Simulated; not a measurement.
# Bi2Cl4Cu2S2, r2SCAN: a self-consistent calculation at fixed positions

Program: an electronic-structure code (development build), plane waves with its own PAW datasets. The cell is strained, with displaced atoms. It was generated, and needn't be a real material.

## Input

Lengths are in Å, energies in eV and positions fractional. Keys for the starting density, mixing and convergence are left out.

```yaml
crystal:
  lattice:
    - [4.127974, -0.077456, -0.057361]
    - [2.188748, -6.459599, 0.09008]
    - [0.124245, 0.159703, -8.425635]
  atoms:
    - { symbol: Bi, position: [0.277317, 0.418044, 0.750762] }
    - { symbol: Bi, position: [0.668402, 0.57814, 0.244595] }
    - { symbol: Cl, position: [0.332297, 0.277445, 0.431909] }
    - { symbol: Cl, position: [0.634755, 0.666164, 0.908584] }
    - { symbol: Cl, position: [0.650989, 0.696317, 0.561651] }
    - { symbol: Cl, position: [0.30847, 0.325773, 0.088736] }
    - { symbol: Cu, position: [0.998628, 0.996607, 0.514666] }
    - { symbol: Cu, position: [0.03731, 0.996131, 0.003915] }
    - { symbol: S, position: [0.980978, 0.103497, 0.722778] }
    - { symbol: S, position: [0.05022, 0.873537, 0.254537] }
kpoints:
  mp_grid: { grid: [5, 3, 2], shift: [0.5, 0.5, 0.5] }
magnetization:
  spin_polarized: false
scf:
  occupations: { method: cold, width: 0.0127 }
  lower_state_search: "off"
hamiltonian:
  pseudopotentials: { kind: paw }
  xc: r2scan
basis:
  ecutwfc: 500
```

## Result

- Free energy: -44235.9263 eV per cell, -4423.5926 eV per atom (its zero depends on the PAW datasets)
- Energy extrapolated to zero smearing: -44235.9263 eV per cell
- Valence electrons: 108
- k-points at the start of the run: 15
- Spin: not polarised

Electrons near each atom are the smooth valence density's integral over a sphere (radii in Å: Bi 1.40, Cl 1.28, Cu 1.40, S 1.32). The spheres may overlap, only waves up to 11 Å⁻¹ are summed, and the values aren't ionic charges.

| Atom | Electrons |
|---|---|
| Bi 1 | 12.48 |
| Bi 2 | 12.53 |
| Cl 3 | 6.20 |
| Cl 4 | 6.22 |
| Cl 5 | 6.21 |
| Cl 6 | 6.22 |
| Cu 7 | 18.96 |
| Cu 8 | 18.24 |
| S 9 | 5.74 |
| S 10 | 5.35 |

Long-wave Fourier components of the smooth valence density, as its integral over the cell times exp(-iG·r), in electrons:

| h k l | d, Å | Re | Im |
|---|---|---|---|
| 0 0 1 | 8.418 | -1.47 | 1.03 |
| 0 1 0 | 6.414 | 12.3 | 0.65 |
| 0 1 -1 | 5.199 | -10.6 | -0.64 |
| 0 1 1 | 5.010 | 4.55 | 1.81 |
| 0 0 2 | 4.209 | 15.2 | -5.22 |
| 1 1 0 | 3.972 | 24.3 | -5.44 |
| 1 0 0 | 3.882 | 22.6 | -6.51 |
| 1 1 1 | 3.615 | -7.29 | -4.74 |
| 0 1 -2 | 3.583 | 39.9 | 4.13 |
| 1 0 1 | 3.580 | 8.01 | -0.82 |
| 1 1 -1 | 3.569 | 9.13 | -2.56 |
| 1 0 -1 | 3.474 | -9.04 | -7.27 |
| 0 1 2 | 3.459 | 37.1 | -3.30 |
| 0 2 0 | 3.207 | 28.9 | 0.37 |

This state isn't known to be the ground state.
